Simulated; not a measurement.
# CrO2Cu, r2SCAN: a self-consistent calculation at fixed positions

Program: an electronic-structure code (development build), plane waves with its own PAW datasets. The cell is a known structure type with other elements put in, at an estimated volume. It was generated, and needn't be a real material.

## Input

Lengths are in Å, energies in eV and positions fractional. Keys for the starting density, mixing and convergence are left out.

```yaml
crystal:
  lattice:
    - [0.0, -1.45590078, 2.42057712]
    - [0.68574325, -1.28428233, -2.42057712]
    - [5.13189827, 1.28428233, 2.42057712]
  atoms:
    - { symbol: Cr, position: [0.5, 0.5, 0.5] }
    - { symbol: O, position: [0.88, 0.12, 0.36] }
    - { symbol: O, position: [0.12, 0.88, 0.64] }
    - { symbol: Cu, position: [0.0, 0.0, 0.0] }
kpoints:
  mp_grid: { grid: [7, 7, 3], shift: [0.0, 0.0, 0.5] }
magnetization:
  spin_polarized: false
scf:
  occupations: { method: fermi_dirac }
  lower_state_search: "off"
hamiltonian:
  pseudopotentials: { kind: paw }
  xc: r2scan
basis:
  ecutwfc: 500
```

## Result

- Free energy: -11149.0845 eV per cell, -2787.2711 eV per atom (its zero depends on the PAW datasets)
- Energy extrapolated to zero smearing: -11148.9911 eV per cell
- Valence electrons: 45
- k-points at the start of the run: 44
- Spin: not polarised

Electrons near each atom are the smooth valence density's integral over a sphere (radii in Å: Cr 1.40, O 0.95, Cu 1.40). The spheres may overlap, only waves up to 11 Å⁻¹ are summed, and the values aren't ionic charges.

| Atom | Electrons |
|---|---|
| Cr 1 | 16.21 |
| O 2 | 5.97 |
| O 3 | 5.97 |
| Cu 4 | 18.47 |

Long-wave Fourier components of the smooth valence density, as its integral over the cell times exp(-iG·r), in electrons:

| h k l | d, Å | Re | Im |
|---|---|---|---|
| 0 0 1 | 5.584 | -1.78 | 0.00 |
| 0 0 2 | 2.792 | 21.4 | 0.00 |
| 0 1 0 | 2.421 | 10.5 | 0.00 |
| 1 -1 1 | 2.421 | 10.5 | 0.00 |
| 1 0 0 | 2.421 | 10.5 | 0.00 |
| 0 1 -1 | 2.348 | 21.0 | 0.00 |
| 1 -1 0 | 2.348 | 21.0 | 0.00 |
| 1 0 1 | 2.348 | 21.0 | 0.00 |
| 0 1 1 | 2.112 | 12.4 | 0.00 |
| 1 -1 2 | 2.112 | 12.4 | 0.00 |
| 1 0 -1 | 2.112 | 12.4 | 0.00 |
| 0 1 -2 | 1.976 | -0.08 | 0.00 |
| 1 -1 -1 | 1.976 | -0.08 | 0.00 |
| 1 0 2 | 1.976 | -0.08 | 0.00 |

This state isn't known to be the ground state.
